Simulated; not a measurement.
# Mn2Ti2O6, PBE +U: a self-consistent calculation at fixed positions

Program: an electronic-structure code (development build), plane waves with its own PAW datasets. The cell is a known structure type with other elements put in, at an estimated volume. It was generated, and needn't be a real material.

## Input

Lengths are in Å, energies in eV and positions fractional. Keys for the starting density, mixing and convergence are left out.

```yaml
crystal:
  lattice:
    - [2.59462701, 4.49402368, 0.0]
    - [-2.59462701, 4.49402368, 0.0]
    - [0.0, -2.99601645, 4.64574058]
  atoms:
    - { symbol: Mn, position: [0.2871, 0.2871, 0.8613], spin: 4.5 }
    - { symbol: Mn, position: [0.7871, 0.7871, 0.3613], spin: 4.5 }
    - { symbol: Ti, position: [0.0, 0.0, 0.0], spin: -1.0 }
    - { symbol: Ti, position: [0.5, 0.5, 0.5], spin: -1.0 }
    - { symbol: O, position: [0.109, 0.3638, 0.1923], spin: 0.0 }
    - { symbol: O, position: [0.7195, 0.109, 0.1923], spin: 0.0 }
    - { symbol: O, position: [0.3638, 0.7195, 0.1923], spin: 0.0 }
    - { symbol: O, position: [0.2195, 0.8638, 0.6923], spin: 0.0 }
    - { symbol: O, position: [0.8638, 0.609, 0.6923], spin: 0.0 }
    - { symbol: O, position: [0.609, 0.2195, 0.6923], spin: 0.0 }
kpoints:
  mp_grid: { grid: [4, 4, 4], shift: [0.0, 0.0, 0.0] }
magnetization:
  spin_polarized: true
scf:
  occupations: { method: methfessel_paxton, width: 0.0131 }
hamiltonian:
  pseudopotentials: { kind: paw }
  xc: pbe
  hubbard:
    projectors: all-electron-ortho-atomic
    sites:
      - { species: Mn, l: d, u_eff: 4.49 }
      - { species: Ti, l: d, u_eff: 3.75 }
total_charge: -2
basis:
  ecutwfc: 420
```

## Result

- Free energy: -16177.5361 eV per cell, -1617.7536 eV per atom (its zero depends on the PAW datasets)
- Energy extrapolated to zero smearing: -16177.5361 eV per cell
- Valence electrons: 92
- k-points at the start of the run: 36 (the crystal's symmetry wasn't imposed)
- Spin: collinear
- Total spin moment of the cell: about 8.0 μB

Electrons near each atom are the smooth valence density's integral over a sphere (radii in Å: Mn 1.40, Ti 1.40, O 0.95). The spheres may overlap, only waves up to 11 Å⁻¹ are summed, and the values aren't ionic charges. The spin moments are the program's own, from other spheres that don't overlap.

| Atom | Electrons | Spin moment, μB |
|---|---|---|
| Mn 1 | 14.51 | 4.10 |
| Mn 2 | 14.51 | 4.10 |
| Ti 3 | 12.00 | -0.64 |
| Ti 4 | 12.00 | -0.64 |
| O 5 | 5.85 | 0.06 |
| O 6 | 5.85 | 0.07 |
| O 7 | 5.85 | 0.06 |
| O 8 | 5.85 | 0.06 |
| O 9 | 5.85 | 0.06 |
| O 10 | 5.85 | 0.07 |

Long-wave Fourier components of the smooth valence density, as its integral over the cell times exp(-iG·r), in electrons:

| h k l | d, Å | Re | Im |
|---|---|---|---|
| 0 1 -1 | 3.777 | -0.15 | -12.6 |
| 1 0 -1 | 3.777 | -0.15 | -12.6 |
| 1 1 0 | 3.777 | -0.20 | 12.6 |
| 0 1 1 | 2.754 | 21.9 | -16.5 |
| 1 0 1 | 2.754 | 21.9 | -16.5 |
| 1 1 -2 | 2.754 | 21.8 | 16.5 |
| 1 -1 0 | 2.595 | 20.2 | 0.00 |
| 1 2 -1 | 2.595 | 20.1 | 0.00 |
| 2 1 -1 | 2.595 | 20.1 | 0.00 |
| 0 1 -2 | 2.369 | -0.19 | -0.01 |
| 1 0 -2 | 2.369 | 0.19 | 0.01 |
| 0 0 2 | 2.323 | -7.83 | 2.47 |
| 1 -1 1 | 2.265 | 16.1 | 6.23 |
| 1 -1 -1 | 2.265 | -16.1 | 6.23 |

This state isn't known to be the ground state.
